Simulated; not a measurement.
# PtF6Zn, HSE06: a self-consistent calculation at fixed positions

Program: an electronic-structure code (development build), plane waves with its own PAW datasets. The cell is strained, with displaced atoms. It was generated, and needn't be a real material.

## Input

Lengths are in Å, energies in eV and positions fractional. Keys for the starting density, mixing and convergence are left out.

```yaml
crystal:
  lattice:
    - [2.527303, 4.518566, -0.02276]
    - [-2.372851, 4.429393, 0.086899]
    - [-0.152923, -2.948398, 4.645318]
  atoms:
    - { symbol: Pt, position: [0.975759, 0.068579, 0.987689] }
    - { symbol: F, position: [0.256645, 0.6647, 0.757412] }
    - { symbol: F, position: [0.862269, 0.229976, 0.76332] }
    - { symbol: F, position: [0.620922, 0.883229, 0.707863] }
    - { symbol: F, position: [0.764724, 0.399053, 0.286718] }
    - { symbol: F, position: [0.206454, 0.70868, 0.287508] }
    - { symbol: F, position: [0.372775, 0.160334, 0.236743] }
    - { symbol: Zn, position: [0.484809, 0.555257, 0.492635] }
kpoints:
  mp_grid: { grid: [3, 3, 2], shift: [0, 0, 0] }
magnetization:
  spin_polarized: false
scf:
  occupations: { method: fermi_dirac, width: 0.1347 }
hamiltonian:
  pseudopotentials: { kind: paw }
  xc: hse06
basis:
  ecutwfc: 420
```

## Result

The hybrid ran on the mesh above. Its free energy and density were then corrected to a 4×5×4 mesh, by adding the change that a PBE run showed between the two meshes.

- Free energy: -20678.9911 eV per cell, -2584.8739 eV per atom (its zero depends on the PAW datasets)
- Valence electrons: 72
- k-points at the start of the run: 10
- Spin: not polarised

Electrons near each atom are the smooth valence density's integral over a sphere (radii in Å: Pt 1.40, F 0.96, Zn 1.40). The spheres may overlap, only waves up to 11 Å⁻¹ are summed, and the values aren't ionic charges.

| Atom | Electrons |
|---|---|
| Pt 1 | 18.62 |
| F 2 | 6.73 |
| F 3 | 7.46 |
| F 4 | 6.75 |
| F 5 | 6.75 |
| F 6 | 7.18 |
| F 7 | 6.72 |
| Zn 8 | 14.66 |

Long-wave Fourier components of the smooth valence density, as the integral over the cell of the density times exp(-iG·r), in electrons:

| h k l | d, Å | Re | Im |
|---|---|---|---|
| 0 0 1 | 4.663 | 0.72 | 0.58 |
| 1 1 -1 | 4.240 | 3.68 | -3.67 |
| 1 0 0 | 4.125 | 0.61 | -0.54 |
| 0 1 0 | 4.101 | 1.85 | -1.59 |
| 1 1 0 | 3.795 | 27.6 | -6.77 |
| 1 0 -1 | 3.754 | 28.7 | -1.38 |
| 0 1 -1 | 3.548 | 25.1 | -16.5 |
| 0 1 1 | 2.758 | 12.1 | -3.37 |
| 1 1 -2 | 2.734 | 9.33 | -13.8 |
| 1 0 1 | 2.686 | 11.9 | 3.42 |
| 2 1 -1 | 2.587 | 6.58 | -0.31 |
| 1 2 -1 | 2.506 | -0.11 | -10.7 |
| 1 -1 0 | 2.447 | -0.68 | 10.6 |
| 1 0 -2 | 2.390 | 1.95 | -2.08 |

This state isn't known to be the ground state.
